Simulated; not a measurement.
# Cl2F8O4Ga2, PBE: a self-consistent calculation at fixed positions

Program: an electronic-structure code (development build), plane waves with its own PAW datasets. The cell is a known structure type with other elements put in, then strained and with its atoms displaced. It was generated, and needn't be a real material.

## Input

Lengths are in Å, energies in eV and positions fractional. Keys for the starting density, mixing and convergence are left out.

```yaml
crystal:
  lattice:
    - [2.918315, 4.509097, 0.01649]
    - [2.926041, -4.514031, -0.01304]
    - [1.40238, -0.033485, -9.777587]
  atoms:
    - { symbol: Cl, position: [0.902834, 0.063242, 0.747765] }
    - { symbol: Cl, position: [0.08488, 0.93881, 0.252256] }
    - { symbol: F, position: [0.331291, 0.231452, 0.929033] }
    - { symbol: F, position: [0.214633, 0.337696, 0.431475] }
    - { symbol: O, position: [0.718927, 0.103737, 0.681323] }
    - { symbol: O, position: [0.136571, 0.750526, 0.187319] }
    - { symbol: F, position: [0.56241, 0.684522, 0.936516] }
    - { symbol: F, position: [0.704853, 0.560822, 0.428198] }
    - { symbol: F, position: [0.526695, 0.383869, 0.128053] }
    - { symbol: F, position: [0.382786, 0.526103, 0.632714] }
    - { symbol: F, position: [0.782297, 0.395737, 0.937777] }
    - { symbol: F, position: [0.406153, 0.825777, 0.434961] }
    - { symbol: Ga, position: [0.554699, 0.42991, 0.97966] }
    - { symbol: Ga, position: [0.428464, 0.561133, 0.481703] }
    - { symbol: O, position: [0.048754, 0.896554, 0.68988] }
    - { symbol: O, position: [0.909942, 0.053387, 0.183639] }
kpoints:
  mp_grid: { grid: [4, 4, 2], shift: [0.5, 0.0, 0.0] }
magnetization:
  spin_polarized: false
scf:
  occupations: { method: fermi_dirac, width: 0.1106 }
  lower_state_search: "off"
hamiltonian:
  pseudopotentials: { kind: paw }
  xc: pbe
basis:
  ecutwfc: 420
```

## Result

- Free energy: -18423.9458 eV per cell, -1151.4966 eV per atom (its zero depends on the PAW datasets)
- Energy extrapolated to zero smearing: -18423.8942 eV per cell
- Valence electrons: 120
- k-points at the start of the run: 16
- Spin: not polarised

Electrons near each atom are the smooth valence density's integral over a sphere (radii in Å: Cl 1.28, F 0.96, O 0.95, Ga 1.40). The spheres may overlap, only waves up to 11 Å⁻¹ are summed, and the values aren't ionic charges.

| Atom | Electrons |
|---|---|
| Cl 1 | 8.54 |
| Cl 2 | 8.40 |
| F 3 | 7.16 |
| F 4 | 7.08 |
| O 5 | 6.09 |
| O 6 | 5.98 |
| F 7 | 7.18 |
| F 8 | 6.91 |
| F 9 | 7.05 |
| F 10 | 7.01 |
| F 11 | 7.29 |
| F 12 | 6.97 |
| Ga 13 | 22.88 |
| Ga 14 | 19.87 |
| O 15 | 5.64 |
| O 16 | 5.72 |

Long-wave Fourier components of the smooth valence density, as its integral over the cell times exp(-iG·r), in electrons:

| h k l | d, Å | Re | Im |
|---|---|---|---|
| 0 0 1 | 9.778 | 0.07 | -0.07 |
| 0 0 2 | 4.889 | 21.7 | 6.13 |
| 0 1 0 | 4.872 | -21.9 | -2.21 |
| 1 0 0 | 4.869 | -24.5 | -2.23 |
| 0 1 1 | 4.591 | 5.95 | -15.0 |
| 1 0 1 | 4.574 | -10.3 | 12.6 |
| 1 -1 0 | 4.511 | 34.0 | -0.48 |
| 1 0 -1 | 4.170 | 6.27 | 19.3 |
| 0 1 -1 | 4.162 | -7.33 | -18.5 |
| 1 -1 -1 | 4.107 | 11.2 | -26.8 |
| 1 -1 1 | 4.086 | -6.16 | -25.6 |
| 0 1 2 | 3.684 | -39.8 | -15.7 |
| 1 0 2 | 3.668 | -39.6 | -13.0 |
| 1 -1 -2 | 3.326 | 11.7 | -2.71 |

This state isn't known to be the ground state.
